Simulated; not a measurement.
# Sn2Zr6, PBE: a self-consistent calculation at fixed positions

Program: an electronic-structure code (development build), plane waves with its own PAW datasets. The cell is a known structure type with other elements put in, at an estimated volume, with no exact symmetry. It was generated, and needn't be a real material.

## Input

Lengths are in Å, energies in eV and positions fractional. Keys for the starting density, mixing and convergence are left out.

```yaml
crystal:
  lattice:
    - [5.68031576, 0.0014843, 0.00278357]
    - [0.0014843, 5.67677386, -0.00061172]
    - [0.00278357, -0.00061172, 5.68280105]
  atoms:
    - { symbol: Sn, position: [0.976629, 0.963722, 0.026305] }
    - { symbol: Sn, position: [0.51043, 0.477342, 0.529286] }
    - { symbol: Zr, position: [0.269315, 0.022774, 0.503394] }
    - { symbol: Zr, position: [0.48801, 0.765273, 0.004613] }
    - { symbol: Zr, position: [0.74396, 0.02107, 0.433295] }
    - { symbol: Zr, position: [0.51211, 0.261801, 0.992744] }
    - { symbol: Zr, position: [0.008491, 0.487431, 0.739324] }
    - { symbol: Zr, position: [0.983326, 0.529375, 0.236925] }
kpoints:
  mp_grid: { grid: [3, 3, 3], shift: [0.5, 0.0, 0.5] }
magnetization:
  spin_polarized: false
scf:
  occupations: { method: fermi_dirac }
  lower_state_search: "off"
hamiltonian:
  pseudopotentials: { kind: paw }
  xc: pbe
basis:
  ecutwfc: 420
```

## Result

- Free energy: -37152.9393 eV per cell, -4644.1174 eV per atom (its zero depends on the PAW datasets)
- Energy extrapolated to zero smearing: -37152.7569 eV per cell
- Valence electrons: 100
- k-points at the start of the run: 14
- Spin: not polarised

Electrons near each atom are the smooth valence density's integral over a sphere (radii in Å: Sn 1.40, Zr 1.40). The spheres may overlap, only waves up to 11 Å⁻¹ are summed, and the values aren't ionic charges.

| Atom | Electrons |
|---|---|
| Sn 1 | 12.50 |
| Sn 2 | 12.45 |
| Zr 3 | 10.08 |
| Zr 4 | 10.10 |
| Zr 5 | 10.21 |
| Zr 6 | 10.12 |
| Zr 7 | 10.06 |
| Zr 8 | 10.14 |

Long-wave Fourier components of the smooth valence density, as its integral over the cell times exp(-iG·r), in electrons:

| h k l | d, Å | Re | Im |
|---|---|---|---|
| 0 0 1 | 5.683 | 1.02 | -3.38 |
| 1 0 0 | 5.680 | -1.65 | 3.11 |
| 0 1 0 | 5.677 | 0.05 | -0.68 |
| 1 0 1 | 4.019 | 10.1 | -1.98 |
| 0 1 -1 | 4.017 | 1.72 | 12.6 |
| 1 1 0 | 4.016 | 3.40 | 5.13 |
| 0 1 1 | 4.016 | 7.55 | -0.74 |
| 1 0 -1 | 4.016 | 0.64 | 5.05 |
| 1 -1 0 | 4.014 | 2.03 | -4.37 |
| 1 1 1 | 3.281 | 4.75 | 2.87 |
| 1 -1 1 | 3.280 | 0.59 | 1.85 |
| 1 1 -1 | 3.279 | -2.07 | 2.86 |
| 1 -1 -1 | 3.277 | -0.93 | 0.99 |
| 0 0 2 | 2.841 | 24.1 | -2.85 |

This state isn't known to be the ground state.
